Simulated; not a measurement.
# P3Ti, PBEsol: a self-consistent calculation at fixed positions

Program: an electronic-structure code (development build), plane waves with its own PAW datasets. The cell is a known structure type with other elements put in, at an estimated volume. It was generated, and needn't be a real material.

## Input

Lengths are in Å, energies in eV and positions fractional. Keys for the starting density, mixing and convergence are left out.

```yaml
crystal:
  lattice:
    - [0.0, 3.940696, 0.0]
    - [3.940696, 0.0, 0.0]
    - [1.970348, 1.970348, -4.019018]
  atoms:
    - { symbol: P, position: [0.5, 0.5, 0.0] }
    - { symbol: Ti, position: [0.0, 0.0, 0.0] }
    - { symbol: P, position: [0.75, 0.25, 0.5] }
    - { symbol: P, position: [0.25, 0.75, 0.5] }
kpoints:
  mp_grid: { grid: [5, 5, 5], shift: [0.0, 0.0, 0.0] }
magnetization:
  spin_polarized: false
scf:
  occupations: { method: fermi_dirac, width: 0.0688 }
  lower_state_search: "off"
hamiltonian:
  pseudopotentials: { kind: paw }
  xc: pbesol
basis:
  ecutwfc: 420
```

## Result

- Free energy: -4694.2870 eV per cell, -1173.5718 eV per atom (its zero depends on the PAW datasets)
- Energy extrapolated to zero smearing: -4694.2654 eV per cell
- Valence electrons: 27
- k-points at the start of the run: 18
- Spin: not polarised

Electrons near each atom are the smooth valence density's integral over a sphere (radii in Å: P 1.39, Ti 1.40). The spheres may overlap, only waves up to 11 Å⁻¹ are summed, and the values aren't ionic charges.

| Atom | Electrons |
|---|---|
| P 1 | 4.41 |
| Ti 2 | 10.81 |
| P 3 | 4.36 |
| P 4 | 4.36 |

Long-wave Fourier components of the smooth valence density, as its integral over the cell times exp(-iG·r), in electrons:

| h k l | d, Å | Re | Im |
|---|---|---|---|
| 0 0 1 | 4.019 | 6.03 | 0.00 |
| 0 1 0 | 3.538 | 5.83 | 0.00 |
| 0 1 1 | 3.538 | 5.83 | 0.00 |
| 1 0 0 | 3.538 | 5.83 | 0.00 |
| 1 0 1 | 3.538 | 5.83 | 0.00 |
| 1 1 1 | 2.787 | 5.40 | 0.00 |
| 1 -1 0 | 2.787 | 5.40 | 0.00 |
| 1 1 0 | 2.290 | 7.74 | 0.00 |
| 1 1 2 | 2.290 | 7.74 | 0.00 |
| 1 -1 1 | 2.290 | 7.74 | 0.00 |
| 1 -1 -1 | 2.290 | 7.74 | 0.00 |
| 0 1 2 | 2.216 | 4.72 | 0.00 |
| 0 1 -1 | 2.216 | 4.72 | 0.00 |
| 1 0 2 | 2.216 | 4.72 | 0.00 |

This state isn't known to be the ground state.
